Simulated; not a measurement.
# Li3V2, PBE: a self-consistent calculation at fixed positions

Program: an electronic-structure code (development build), plane waves with its own PAW datasets. The cell is a known structure type with other elements put in, at an estimated volume. It was generated, and needn't be a real material.

## Input

Lengths are in Å, energies in eV and positions fractional. Keys for the starting density, mixing and convergence are left out.

```yaml
crystal:
  lattice:
    - [2.123629, 3.678231, 0.0]
    - [-2.123629, 3.678231, 0.0]
    - [-2.123629, 1.226074, 4.504992]
  atoms:
    - { symbol: Li, position: [0.405, 0.19, 0.215] }
    - { symbol: Li, position: [0.595, 0.81, 0.785] }
    - { symbol: Li, position: [0.0, 0.0, 0.0] }
    - { symbol: V, position: [0.8013, 0.3974, 0.4039] }
    - { symbol: V, position: [0.1987, 0.6026, 0.5961] }
kpoints:
  mp_grid: { grid: [5, 6, 4], shift: [0.5, 0.5, 0.0] }
magnetization:
  spin_polarized: false
scf:
  occupations: { method: fermi_dirac }
  lower_state_search: "off"
hamiltonian:
  pseudopotentials: { kind: paw }
  xc: pbe
basis:
  ecutwfc: 420
```

## Result

- Free energy: -6435.6422 eV per cell, -1287.1284 eV per atom (its zero depends on the PAW datasets)
- Energy extrapolated to zero smearing: -6435.5189 eV per cell
- Valence electrons: 35
- k-points at the start of the run: 60
- Spin: not polarised

Electrons near each atom are the smooth valence density's integral over a sphere (radii in Å: Li 1.40, V 1.40). The spheres may overlap, only waves up to 11 Å⁻¹ are summed, and the values aren't ionic charges.

| Atom | Electrons |
|---|---|
| Li 1 | 3.04 |
| Li 2 | 3.04 |
| Li 3 | 2.98 |
| V 4 | 12.07 |
| V 5 | 12.07 |

Long-wave Fourier components of the smooth valence density, as its integral over the cell times exp(-iG·r), in electrons:

| h k l | d, Å | Re | Im |
|---|---|---|---|
| 0 0 1 | 4.505 | -13.9 | 0.00 |
| 0 1 1 | 3.549 | 4.60 | 0.00 |
| 1 1 0 | 3.549 | 4.60 | 0.00 |
| 1 0 0 | 3.549 | 4.60 | 0.00 |
| 1 0 -1 | 3.231 | -10.4 | 0.00 |
| 1 1 1 | 3.231 | -10.4 | 0.00 |
| 0 1 0 | 3.231 | -10.4 | 0.00 |
| 0 1 2 | 2.488 | 3.10 | 0.00 |
| 1 0 1 | 2.488 | 3.10 | 0.00 |
| 1 1 -1 | 2.488 | 3.10 | 0.00 |
| 0 0 2 | 2.252 | 3.39 | 0.00 |
| 1 0 -2 | 2.178 | 17.2 | 0.00 |
| 1 1 2 | 2.178 | 17.2 | 0.00 |
| 0 1 -1 | 2.178 | 17.2 | 0.00 |

This state isn't known to be the ground state.
